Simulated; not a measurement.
# CuZn15Se16, PBE +U: a self-consistent calculation at fixed positions

Program: an electronic-structure code (development build), plane waves with its own PAW datasets. The cell is a crystal's, with a point defect. It was generated, and needn't be a real material.

## Input

Lengths are in Å, energies in eV and positions fractional. Keys for the starting density, mixing and convergence are left out.

```yaml
crystal:
  lattice:
    - [-5.75308655, 5.75308655, 5.75308655]
    - [5.75308655, -5.75308655, 5.75308655]
    - [5.75308655, 5.75308655, -5.75308655]
  atoms:
    - { symbol: Cu, position: [0.0, 0.0, 0.0], spin: 2.0 }
    - { symbol: Zn, position: [0.0, 0.25, 0.75] }
    - { symbol: Zn, position: [0.0, 0.5, 0.5] }
    - { symbol: Zn, position: [0.0, 0.75, 0.25] }
    - { symbol: Zn, position: [0.25, 0.0, 0.75] }
    - { symbol: Zn, position: [0.25, 0.25, 0.5] }
    - { symbol: Zn, position: [0.25, 0.5, 0.25] }
    - { symbol: Zn, position: [0.25, 0.75, 0.0] }
    - { symbol: Zn, position: [0.5, 0.0, 0.5] }
    - { symbol: Zn, position: [0.5, 0.25, 0.25] }
    - { symbol: Zn, position: [0.5, 0.5, 0.0] }
    - { symbol: Zn, position: [0.5, 0.75, 0.75] }
    - { symbol: Zn, position: [0.75, 0.0, 0.25] }
    - { symbol: Zn, position: [0.75, 0.25, 0.0] }
    - { symbol: Zn, position: [0.75, 0.5, 0.75] }
    - { symbol: Zn, position: [0.75, 0.75, 0.5] }
    - { symbol: Se, position: [0.250564044, 0.250564044, 0.250564044] }
    - { symbol: Se, position: [0.25, 0.5, 0.0] }
    - { symbol: Se, position: [0.25, 0.75, 0.75] }
    - { symbol: Se, position: [0.25, 0.0, 0.5] }
    - { symbol: Se, position: [0.5, 0.25, 0.0] }
    - { symbol: Se, position: [0.5, 0.5, 0.75] }
    - { symbol: Se, position: [0.5, 0.75, 0.5] }
    - { symbol: Se, position: [0.5, 0.0, 0.25] }
    - { symbol: Se, position: [0.75, 0.25, 0.75] }
    - { symbol: Se, position: [0.75, 0.5, 0.5] }
    - { symbol: Se, position: [0.75, 0.75, 0.25] }
    - { symbol: Se, position: [0.749435956, 0.0, 0.0] }
    - { symbol: Se, position: [0.0, 0.25, 0.5] }
    - { symbol: Se, position: [0.0, 0.5, 0.25] }
    - { symbol: Se, position: [0.0, 0.749435956, 0.0] }
    - { symbol: Se, position: [0.0, 0.0, 0.749435956] }
kpoints:
  mp_grid: { grid: [3, 3, 3], shift: [0.0, 0.0, 0.0] }
magnetization:
  spin_polarized: true
scf:
  occupations: { method: fermi_dirac, width: 0.048 }
hamiltonian:
  pseudopotentials: { kind: paw }
  xc: pbe
  hubbard:
    projectors: all-electron-ortho-atomic
    sites: [{ species: Cu, l: d, u_eff: 2.79 }]
basis:
  ecutwfc: 420
total_charge: 1
```

## Result

- Free energy: -143942.8627 eV per cell, -4498.2145 eV per atom (its zero depends on the PAW datasets)
- Energy extrapolated to zero smearing: -143942.8161 eV per cell
- Valence electrons: 454
- k-points at the start of the run: 4
- Spin: collinear, with every site's spin moment under 0.01 μB

Electrons near each atom are the smooth valence density's integral over a sphere (radii in Å: Cu 1.40, Zn 1.40, Se 1.40). The spheres may overlap, only waves up to 11 Å⁻¹ are summed, and the values aren't ionic charges.

| Atom | Electrons |
|---|---|
| Cu 1 | 18.37 |
| Zn 2 | 11.21 |
| Zn 3 | 11.21 |
| Zn 4 | 11.21 |
| Zn 5 | 11.21 |
| Zn 6 | 11.21 |
| Zn 7 | 11.21 |
| Zn 8 | 11.21 |
| Zn 9 | 11.21 |
| Zn 10 | 11.21 |
| Zn 11 | 11.21 |
| Zn 12 | 11.21 |
| Zn 13 | 11.21 |
| Zn 14 | 11.21 |
| Zn 15 | 11.21 |
| Zn 16 | 11.21 |
| Se 17 | 15.01 |
| Se 18 | 15.05 |
| Se 19 | 15.05 |
| Se 20 | 15.05 |
| Se 21 | 15.05 |
| Se 22 | 15.05 |
| Se 23 | 15.05 |
| Se 24 | 15.05 |
| Se 25 | 15.05 |
| Se 26 | 15.05 |
| Se 27 | 15.05 |
| Se 28 | 15.01 |
| Se 29 | 15.05 |
| Se 30 | 15.05 |
| Se 31 | 15.01 |
| Se 32 | 15.01 |

Eigenvalues of the Hubbard occupation matrices (spin up; spin down):

- Cu 1 3d: 0.96 0.96 0.96 0.99 0.99; 0.96 0.96 0.96 0.99 0.99

Long-wave Fourier components of the smooth valence density, as its integral over the cell times exp(-iG·r), in electrons:

| h k l | d, Å | Re | Im |
|---|---|---|---|
| 0 0 1 | 8.136 | 6.85 | 0.00 |
| 0 1 0 | 8.136 | 6.85 | 0.00 |
| 0 1 -1 | 8.136 | 6.85 | 0.00 |
| 1 0 0 | 8.136 | 6.85 | 0.00 |
| 1 0 -1 | 8.136 | 6.85 | 0.00 |
| 1 -1 0 | 8.136 | 6.85 | 0.00 |
| 1 1 -1 | 5.753 | 6.65 | 0.00 |
| 1 -1 1 | 5.753 | 6.65 | 0.00 |
| 1 -1 -1 | 5.753 | 6.65 | 0.00 |
| 0 2 -1 | 4.697 | 6.65 | -0.09 |
| 1 1 0 | 4.697 | 6.65 | 0.09 |
| 1 1 -2 | 4.697 | 6.65 | 0.09 |
| 2 0 -1 | 4.697 | 6.65 | -0.09 |
| 0 1 1 | 4.697 | 6.65 | 0.09 |

This state isn't known to be the ground state.
